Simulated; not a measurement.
# Ba4Pd2O6, r2SCAN: a self-consistent calculation at fixed positions

Program: an electronic-structure code (development build), plane waves with its own PAW datasets. The cell is strained, with displaced atoms. It was generated, and needn't be a real material.

## Input

Lengths are in Å, energies in eV and positions fractional. Keys for the starting density, mixing and convergence are left out.

```yaml
crystal:
  lattice:
    - [0.221025, 0.129186, 7.666137]
    - [-0.02503, -4.039821, -0.068698]
    - [6.751961, 2.093111, 2.14296]
  atoms:
    - { symbol: Ba, position: [0.317825, 0.378998, 0.758667] }
    - { symbol: Ba, position: [0.81969, 0.326519, 0.699378] }
    - { symbol: Ba, position: [0.188993, 0.623909, 0.265269] }
    - { symbol: Ba, position: [0.679017, 0.633142, 0.304923] }
    - { symbol: Pd, position: [0.997907, 0.983278, 0.001261] }
    - { symbol: Pd, position: [0.485388, 0.047065, 0.977498] }
    - { symbol: O, position: [0.002793, 0.510817, 0.01244] }
    - { symbol: O, position: [0.505663, 0.461628, 0.021217] }
    - { symbol: O, position: [0.437639, 0.13566, 0.316278] }
    - { symbol: O, position: [0.911139, 0.200776, 0.332939] }
    - { symbol: O, position: [0.074108, 0.823774, 0.722827] }
    - { symbol: O, position: [0.583801, 0.885075, 0.701575] }
kpoints:
  mp_grid: { grid: [3, 5, 3], shift: [0.0, 0.0, 0.5] }
magnetization:
  spin_polarized: false
scf:
  occupations: { method: fermi_dirac }
  lower_state_search: "off"
hamiltonian:
  pseudopotentials: { kind: paw }
  xc: r2scan
basis:
  ecutwfc: 500
```

## Result

- Free energy: -41247.0873 eV per cell, -3437.2573 eV per atom (its zero depends on the PAW datasets)
- Energy extrapolated to zero smearing: -41247.0817 eV per cell
- Valence electrons: 112
- k-points at the start of the run: 23
- Spin: not polarised

Electrons near each atom are the smooth valence density's integral over a sphere (radii in Å: Ba 1.40, Pd 1.40, O 0.95). The spheres may overlap, only waves up to 11 Å⁻¹ are summed, and the values aren't ionic charges.

| Atom | Electrons |
|---|---|
| Ba 1 | 7.48 |
| Ba 2 | 7.47 |
| Ba 3 | 7.45 |
| Ba 4 | 7.44 |
| Pd 5 | 17.78 |
| Pd 6 | 18.56 |
| O 7 | 5.76 |
| O 8 | 6.01 |
| O 9 | 5.58 |
| O 10 | 5.65 |
| O 11 | 5.70 |
| O 12 | 5.77 |

Long-wave Fourier components of the smooth valence density, as its integral over the cell times exp(-iG·r), in electrons:

| h k l | d, Å | Re | Im |
|---|---|---|---|
| 1 0 0 | 7.248 | -0.56 | -0.28 |
| 0 0 1 | 6.676 | 30.5 | 1.81 |
| 1 0 1 | 5.975 | 0.82 | -7.09 |
| 1 0 -1 | 4.267 | -0.13 | -4.39 |
| 0 1 -1 | 3.877 | 15.1 | -6.64 |
| 0 1 0 | 3.853 | 14.7 | -4.91 |
| 2 0 1 | 3.736 | 35.7 | 2.09 |
| 2 0 0 | 3.624 | 34.9 | 2.21 |
| 1 -1 1 | 3.606 | 3.00 | -9.50 |
| 1 1 0 | 3.501 | -0.28 | 7.11 |
| 1 0 2 | 3.495 | 2.38 | -3.50 |
| 0 0 2 | 3.338 | 4.72 | 6.16 |
| 1 -1 0 | 3.312 | -3.78 | -5.72 |
| 1 1 -1 | 3.257 | 3.81 | 8.86 |

This state isn't known to be the ground state.
